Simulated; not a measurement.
# Pd5I2Os, PBE +U: a self-consistent calculation at fixed positions

Program: an electronic-structure code (development build), plane waves with its own PAW datasets. The cell is a known structure type with other elements put in, at an estimated volume. It was generated, and needn't be a real material.

## Input

Lengths are in Å, energies in eV and positions fractional. Keys for the starting density, mixing and convergence are left out.

```yaml
crystal:
  lattice:
    - [0.0, 4.101266, 0.0]
    - [4.101266, 0.0, 0.0]
    - [2.050633, 2.050633, -9.898403]
  atoms:
    - { symbol: Pd, position: [0.0, 0.0, 0.0] }
    - { symbol: I, position: [0.18277, 0.18277, 0.63446] }
    - { symbol: I, position: [0.81723, 0.81723, 0.36554] }
    - { symbol: Pd, position: [0.58894, 0.08894, 0.82212] }
    - { symbol: Pd, position: [0.08894, 0.58894, 0.82212] }
    - { symbol: Pd, position: [0.41106, 0.91106, 0.17788] }
    - { symbol: Pd, position: [0.91106, 0.41106, 0.17788] }
    - { symbol: Os, position: [0.5, 0.5, 0.0] }
kpoints:
  mp_grid: { grid: [5, 5, 2], shift: [0.0, 0.0, 0.0] }
magnetization:
  spin_polarized: false
scf:
  occupations: { method: fermi_dirac }
  lower_state_search: "off"
hamiltonian:
  pseudopotentials: { kind: paw }
  xc: pbe
  hubbard:
    projectors: all-electron-ortho-atomic
    sites: [{ species: Os, l: d, u_eff: 0.6 }]
basis:
  ecutwfc: 420
```

## Result

- Free energy: -61272.6321 eV per cell, -7659.0790 eV per atom (its zero depends on the PAW datasets)
- Energy extrapolated to zero smearing: -61272.4325 eV per cell
- Valence electrons: 140
- k-points at the start of the run: 18
- Spin: not polarised

Electrons near each atom are the smooth valence density's integral over a sphere (radii in Å: Pd 1.40, I 1.40, Os 1.40). The spheres may overlap, only waves up to 11 Å⁻¹ are summed, and the values aren't ionic charges.

| Atom | Electrons |
|---|---|
| Pd 1 | 17.42 |
| I 2 | 15.10 |
| I 3 | 15.10 |
| Pd 4 | 17.35 |
| Pd 5 | 17.35 |
| Pd 6 | 17.35 |
| Pd 7 | 17.35 |
| Os 8 | 14.67 |

Eigenvalues of the Hubbard occupation matrices (for one spin):

- Os 8 5d: 0.66 0.66 0.72 0.72 0.77

Long-wave Fourier components of the smooth valence density, as its integral over the cell times exp(-iG·r), in electrons:

| h k l | d, Å | Re | Im |
|---|---|---|---|
| 0 0 1 | 9.898 | 41.2 | 0.00 |
| 0 0 2 | 4.949 | -12.6 | 0.00 |
| 0 1 0 | 4.016 | 12.6 | 0.00 |
| 0 1 1 | 4.016 | 12.6 | 0.00 |
| 1 0 0 | 4.016 | 12.6 | 0.00 |
| 1 0 1 | 4.016 | 12.6 | 0.00 |
| 0 1 2 | 3.483 | -19.0 | 0.00 |
| 0 1 -1 | 3.483 | -19.0 | 0.00 |
| 1 0 2 | 3.483 | -19.0 | 0.00 |
| 1 0 -1 | 3.483 | -19.0 | 0.00 |
| 0 0 3 | 3.300 | -8.54 | 0.00 |
| 1 1 1 | 2.900 | -5.71 | 0.00 |
| 1 -1 0 | 2.900 | -5.72 | 0.00 |
| 0 1 3 | 2.849 | 19.1 | 0.00 |

This state isn't known to be the ground state.
